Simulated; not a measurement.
# Cu2P4S8, r2SCAN: a self-consistent calculation at fixed positions

Program: an electronic-structure code (development build), plane waves with its own PAW datasets. The cell is a known structure type with other elements put in, at an estimated volume. It was generated, and needn't be a real material.

## Input

Lengths are in Å, energies in eV and positions fractional. Keys for the starting density, mixing and convergence are left out.

```yaml
crystal:
  lattice:
    - [0.0, 5.02155, 5.02155]
    - [5.02155, 0.0, 5.02155]
    - [5.02155, 5.02155, 0.0]
  atoms:
    - { symbol: Cu, position: [0.0, 0.0, 0.0] }
    - { symbol: Cu, position: [0.25, 0.25, 0.25] }
    - { symbol: P, position: [0.625, 0.625, 0.625] }
    - { symbol: P, position: [0.125, 0.625, 0.625] }
    - { symbol: P, position: [0.625, 0.625, 0.125] }
    - { symbol: P, position: [0.625, 0.125, 0.625] }
    - { symbol: S, position: [0.385, 0.385, 0.385] }
    - { symbol: S, position: [0.405, 0.865, 0.865] }
    - { symbol: S, position: [0.385, 0.385, 0.845] }
    - { symbol: S, position: [0.865, 0.405, 0.865] }
    - { symbol: S, position: [0.845, 0.385, 0.385] }
    - { symbol: S, position: [0.865, 0.865, 0.865] }
    - { symbol: S, position: [0.385, 0.845, 0.385] }
    - { symbol: S, position: [0.865, 0.865, 0.405] }
kpoints:
  mp_grid: { grid: [3, 3, 3], shift: [0.0, 0.0, 0.0] }
magnetization:
  spin_polarized: false
scf:
  occupations: { method: fermi_dirac }
  lower_state_search: "off"
hamiltonian:
  pseudopotentials: { kind: paw }
  xc: r2scan
basis:
  ecutwfc: 500
```

## Result

- Free energy: -23545.3322 eV per cell, -1681.8094 eV per atom (its zero depends on the PAW datasets)
- Energy extrapolated to zero smearing: -23545.2104 eV per cell
- Valence electrons: 106
- k-points at the start of the run: 4
- Spin: not polarised

Electrons near each atom are the smooth valence density's integral over a sphere (radii in Å: Cu 1.40, P 1.39, S 1.32). The spheres may overlap, only waves up to 11 Å⁻¹ are summed, and the values aren't ionic charges.

| Atom | Electrons |
|---|---|
| Cu 1 | 18.57 |
| Cu 2 | 18.57 |
| P 3 | 4.49 |
| P 4 | 4.49 |
| P 5 | 4.49 |
| P 6 | 4.49 |
| S 7 | 5.37 |
| S 8 | 5.37 |
| S 9 | 5.37 |
| S 10 | 5.37 |
| S 11 | 5.37 |
| S 12 | 5.37 |
| S 13 | 5.37 |
| S 14 | 5.37 |

Long-wave Fourier components of the smooth valence density, as its integral over the cell times exp(-iG·r), in electrons:

| h k l | d, Å | Re | Im |
|---|---|---|---|
| 0 0 1 | 5.798 | 9.80 | -9.80 |
| 0 1 0 | 5.798 | 9.80 | -9.80 |
| 1 0 0 | 5.798 | 9.80 | -9.80 |
| 1 1 1 | 5.798 | 9.80 | 9.80 |
| 0 1 -1 | 3.551 | 31.5 | 0.00 |
| 1 0 -1 | 3.551 | 31.5 | 0.00 |
| 1 1 2 | 3.551 | 31.5 | 0.00 |
| 1 -1 0 | 3.551 | 31.5 | 0.00 |
| 1 2 1 | 3.551 | 31.5 | 0.00 |
| 2 1 1 | 3.551 | 31.5 | 0.00 |
| 0 1 2 | 3.028 | 16.5 | 16.5 |
| 0 2 1 | 3.028 | 16.5 | 16.5 |
| 1 0 2 | 3.028 | 16.5 | 16.5 |
| 1 1 -1 | 3.028 | 16.5 | -16.5 |

This state isn't known to be the ground state.
